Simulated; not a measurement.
# Rh2Se4, r2SCAN: a self-consistent calculation at fixed positions

Program: an electronic-structure code (development build), plane waves with its own PAW datasets. The cell is a known structure type with other elements put in, then strained and with its atoms displaced. It was generated, and needn't be a real material.

## Input

Lengths are in Å, energies in eV and positions fractional. Keys for the starting density, mixing and convergence are left out.

```yaml
crystal:
  lattice:
    - [5.699157, -0.092235, 0.092322]
    - [-0.092235, 5.508691, -0.045191]
    - [0.063103, -0.030889, 3.904754]
  atoms:
    - { symbol: Rh, position: [0.01836, 0.985566, 0.983926] }
    - { symbol: Rh, position: [0.496654, 0.537154, 0.44514] }
    - { symbol: Se, position: [0.330383, 0.338493, 0.970144] }
    - { symbol: Se, position: [0.191581, 0.779289, 0.511973] }
    - { symbol: Se, position: [0.671521, 0.703393, 0.994879] }
    - { symbol: Se, position: [0.773271, 0.184702, 0.516045] }
kpoints:
  mp_grid: { grid: [3, 3, 5], shift: [0.0, 0.0, 0.0] }
magnetization:
  spin_polarized: false
scf:
  occupations: { method: fermi_dirac }
  lower_state_search: "off"
hamiltonian:
  pseudopotentials: { kind: paw }
  xc: r2scan
basis:
  ecutwfc: 500
```

## Result

- Free energy: -34743.2954 eV per cell, -5790.5492 eV per atom (its zero depends on the PAW datasets)
- Energy extrapolated to zero smearing: -34743.2031 eV per cell
- Valence electrons: 98
- k-points at the start of the run: 23
- Spin: not polarised

Electrons near each atom are the smooth valence density's integral over a sphere (radii in Å: Rh 1.40, Se 1.40). The spheres may overlap, only waves up to 11 Å⁻¹ are summed, and the values aren't ionic charges.

| Atom | Electrons |
|---|---|
| Rh 1 | 16.27 |
| Rh 2 | 16.85 |
| Se 3 | 15.16 |
| Se 4 | 15.26 |
| Se 5 | 15.31 |
| Se 6 | 14.91 |

Long-wave Fourier components of the smooth valence density, as its integral over the cell times exp(-iG·r), in electrons:

| h k l | d, Å | Re | Im |
|---|---|---|---|
| 1 0 0 | 5.695 | -6.45 | -1.12 |
| 0 1 0 | 5.506 | -2.92 | 7.09 |
| 1 -1 0 | 4.024 | 28.5 | 3.84 |
| 0 0 1 | 3.903 | 0.57 | 1.89 |
| 1 1 0 | 3.896 | 34.4 | 4.59 |
| 1 0 1 | 3.268 | 6.69 | 2.81 |
| 0 1 -1 | 3.207 | 3.34 | -5.07 |
| 1 0 -1 | 3.172 | 4.02 | -5.64 |
| 0 1 1 | 3.161 | 8.11 | 3.38 |
| 1 -1 1 | 2.850 | 39.7 | -3.62 |
| 2 0 0 | 2.847 | -8.89 | -5.73 |
| 1 1 1 | 2.772 | -33.9 | -2.95 |
| 1 -1 -1 | 2.756 | 37.2 | -0.33 |
| 0 2 0 | 2.753 | -10.9 | -2.97 |

This state isn't known to be the ground state.
